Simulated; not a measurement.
# Th2Br8, a composed functional: a self-consistent calculation at fixed positions

Program: an electronic-structure code (development build), plane waves with its own PAW datasets. The cell matches entry 1536154 of the Crystallography Open Database, at 1.002 times its volume per atom.

## Input

Lengths are in Å, energies in eV and positions fractional. Keys for the starting density, mixing and convergence are left out.

```yaml
crystal:
  lattice:
    - [-4.475931, 4.475931, 3.968042]
    - [4.475931, -4.475931, 3.968042]
    - [4.475931, 4.475931, -3.968042]
  atoms:
    - { symbol: Th, position: [0.0, 0.0, 0.0] }
    - { symbol: Th, position: [0.75, 0.25, 0.5] }
    - { symbol: Br, position: [0.195, 0.917, 0.278] }
    - { symbol: Br, position: [0.667, 0.889, 0.222] }
    - { symbol: Br, position: [0.639, 0.917, 0.722] }
    - { symbol: Br, position: [0.667, 0.445, 0.778] }
    - { symbol: Br, position: [0.555, 0.333, 0.222] }
    - { symbol: Br, position: [0.083, 0.805, 0.722] }
    - { symbol: Br, position: [0.111, 0.333, 0.778] }
    - { symbol: Br, position: [0.083, 0.361, 0.278] }
kpoints:
  mp_grid: { grid: [2, 2, 2], shift: [0, 0, 0] }
magnetization:
  spin_polarized: false
scf:
  occupations: { method: methfessel_paxton, width: 0.0701 }
hamiltonian:
  pseudopotentials: { kind: paw }
  xc: { preset: r2scan0, exx: 0.062 }
basis:
  ecutwfc: 500
```

## Result

The hybrid ran on the mesh above. Its free energy and density were then corrected to a 3×3×3 mesh, by adding the change that an r2SCAN run showed between the two meshes.

- Free energy: -48845.6766 eV per cell, -4884.5677 eV per atom (its zero depends on the PAW datasets)
- Valence electrons: 80
- k-points at the start of the run: 4
- Spin: not polarised

Electrons near each atom are the smooth valence density's integral over a sphere (radii in Å: Th 1.40, Br 1.40). The spheres may overlap, only waves up to 11 Å⁻¹ are summed, and the values aren't ionic charges.

| Atom | Electrons |
|---|---|
| Th 1 | 8.74 |
| Th 2 | 8.74 |
| Br 3 | 6.26 |
| Br 4 | 6.26 |
| Br 5 | 6.26 |
| Br 6 | 6.26 |
| Br 7 | 6.26 |
| Br 8 | 6.26 |
| Br 9 | 6.26 |
| Br 10 | 6.26 |

Long-wave Fourier components of the smooth valence density, as its integral over the cell times exp(-iG·r), in electrons:

| h k l | d, Å | Re | Im |
|---|---|---|---|
| 0 1 0 | 5.939 | 9.96 | -9.96 |
| 0 1 -1 | 5.939 | 9.96 | 9.96 |
| 1 0 0 | 5.939 | 9.96 | 9.96 |
| 1 0 -1 | 5.939 | 9.96 | -9.96 |
| 1 -1 -1 | 4.476 | 14.4 | 0.00 |
| 1 -1 1 | 4.476 | 14.4 | 0.00 |
| 0 1 1 | 3.574 | 0.73 | 0.73 |
| 1 -2 0 | 3.574 | 0.73 | -0.73 |
| 2 -1 -1 | 3.574 | 0.73 | 0.73 |
| 0 1 -2 | 3.574 | 0.73 | -0.73 |
| 1 0 1 | 3.574 | 0.73 | -0.73 |
| 1 0 -2 | 3.574 | 0.73 | 0.73 |
| 1 -2 1 | 3.574 | 0.73 | 0.73 |
| 2 -1 0 | 3.574 | 0.73 | -0.73 |

This state isn't known to be the ground state.
